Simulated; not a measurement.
# CH4, PBE: a self-consistent calculation at fixed positions

Program: an electronic-structure code (development build), plane waves with its own PAW datasets. The system is an isolated atom, molecule or cluster in a periodic box.

## Input

Lengths are in Å, energies in eV and positions fractional. Keys for the starting density, mixing and convergence are left out.

```yaml
crystal:
  lattice:
    - [9.909171, 0.0, 0.0]
    - [0.0, 10.022782, 0.0]
    - [0.0, 0.0, 9.811033]
  atoms:
    - { symbol: C, position: [0.517864932, 0.482110914, 0.496519579] }
    - { symbol: H, position: [0.541007443, 0.411386207, 0.579734927] }
    - { symbol: H, position: [0.583897138, 0.461232812, 0.420265073] }
    - { symbol: H, position: [0.416102862, 0.461413483, 0.467163629] }
    - { symbol: H, position: [0.523383502, 0.588613793, 0.523572165] }
kpoints:
  mp_grid: { grid: [1, 1, 1], shift: [0.0, 0.0, 0.0] }
magnetization:
  spin_polarized: false
scf:
  occupations: { method: gaussian, width: 0.1098 }
  lower_state_search: "off"
hamiltonian:
  pseudopotentials: { kind: paw }
  xc: pbe
basis:
  ecutwfc: 420
```

## Result

- Free energy: -315.5365 eV per cell, -63.1073 eV per atom (its zero depends on the PAW datasets)
- Energy extrapolated to zero smearing: -315.5365 eV per cell
- Valence electrons: 8
- k-points at the start of the run: 1
- Spin: not polarised

Electrons near each atom are the smooth valence density's integral over a sphere (radii in Å: C 1.06, H 0.66). The spheres may overlap, only waves up to 11 Å⁻¹ are summed, and the values aren't ionic charges.

| Atom | Electrons |
|---|---|
| C 1 | 4.68 |
| H 2 | 0.85 |
| H 3 | 0.97 |
| H 4 | 0.90 |
| H 5 | 0.85 |

Long-wave Fourier components of the smooth valence density, as its integral over the cell times exp(-iG·r), in electrons:

| h k l | d, Å | Re | Im |
|---|---|---|---|
| 0 1 0 | 10.023 | -7.30 | -0.88 |
| 1 0 0 | 9.909 | -7.33 | 0.81 |
| 0 0 1 | 9.811 | -7.38 | -0.13 |
| 1 1 0 | 7.047 | 6.79 | 0.06 |
| 1 -1 0 | 7.047 | 6.60 | -1.50 |
| 0 1 1 | 7.011 | 6.75 | 0.95 |
| 0 1 -1 | 7.011 | 6.75 | 0.58 |
| 1 0 1 | 6.972 | 6.78 | -0.64 |
| 1 0 -1 | 6.972 | 6.78 | -0.77 |
| 1 1 1 | 5.723 | -6.29 | -0.15 |
| 1 1 -1 | 5.723 | -6.25 | 0.06 |
| 1 -1 1 | 5.723 | -6.13 | 1.17 |
| 1 -1 -1 | 5.723 | -6.12 | 1.44 |
| 0 2 0 | 5.011 | 5.56 | 1.52 |

This state isn't known to be the ground state.
